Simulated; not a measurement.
# F3RbCa, a composed functional: a self-consistent calculation at fixed positions

Program: an electronic-structure code (development build), plane waves with its own PAW datasets. The cell is strained, with displaced atoms. It was generated, and needn't be a real material.

## Input

Lengths are in Å, energies in eV and positions fractional. Keys for the starting density, mixing and convergence are left out.

```yaml
crystal:
  lattice:
    - [4.436895, 0.010119, 0.00478]
    - [0.010119, 4.420263, -0.00243]
    - [0.00478, -0.00243, 4.43149]
  atoms:
    - { symbol: F, position: [0.957987, 0.484622, 0.494223] }
    - { symbol: F, position: [0.486872, 0.937145, 0.514822] }
    - { symbol: F, position: [0.483356, 0.536368, 0.934901] }
    - { symbol: Rb, position: [0.992552, 0.003104, 0.979011] }
    - { symbol: Ca, position: [0.517172, 0.52828, 0.486435] }
kpoints:
  mp_grid: { grid: [4, 4, 4], shift: [0.5, 0.0, 0.0] }
magnetization:
  spin_polarized: false
scf:
  occupations: { method: fermi_dirac }
  lower_state_search: "off"
hamiltonian:
  pseudopotentials: { kind: paw }
  xc: { exchange: { slater: 0.72, rpw86: 0.28 }, correlation: pbe }
basis:
  ecutwfc: 420
```

## Result

- Free energy: -7339.2380 eV per cell, -1467.8476 eV per atom (its zero depends on the PAW datasets)
- Energy extrapolated to zero smearing: -7339.2380 eV per cell
- Valence electrons: 40
- k-points at the start of the run: 32
- Spin: not polarised

Electrons near each atom are the smooth valence density's integral over a sphere (radii in Å: F 0.96, Rb 1.40, Ca 1.40). The spheres may overlap, only waves up to 11 Å⁻¹ are summed, and the values aren't ionic charges.

| Atom | Electrons |
|---|---|
| F 1 | 6.70 |
| F 2 | 6.75 |
| F 3 | 6.70 |
| Rb 4 | 7.43 |
| Ca 5 | 9.50 |

Long-wave Fourier components of the smooth valence density, as the integral over the cell of the density times exp(-iG·r), in electrons:

| h k l | d, Å | Re | Im |
|---|---|---|---|
| 1 0 0 | 4.437 | -7.83 | 1.54 |
| 0 0 1 | 4.431 | -8.22 | 3.10 |
| 0 1 0 | 4.420 | -7.90 | 4.47 |
| 1 0 1 | 3.139 | 5.57 | -3.88 |
| 1 1 0 | 3.139 | 5.38 | -6.86 |
| 1 0 -1 | 3.132 | 4.82 | -0.10 |
| 0 1 -1 | 3.131 | 6.14 | -1.13 |
| 0 1 1 | 3.128 | 4.88 | -1.99 |
| 1 -1 0 | 3.124 | 4.63 | 3.35 |
| 1 1 1 | 2.562 | 12.4 | 6.69 |
| 1 1 -1 | 2.560 | 11.9 | 3.21 |
| 1 -1 1 | 2.556 | 11.5 | 2.29 |
| 1 -1 -1 | 2.551 | 13.1 | -0.93 |
| 2 0 0 | 2.218 | 19.1 | 3.24 |

This state isn't known to be the ground state.
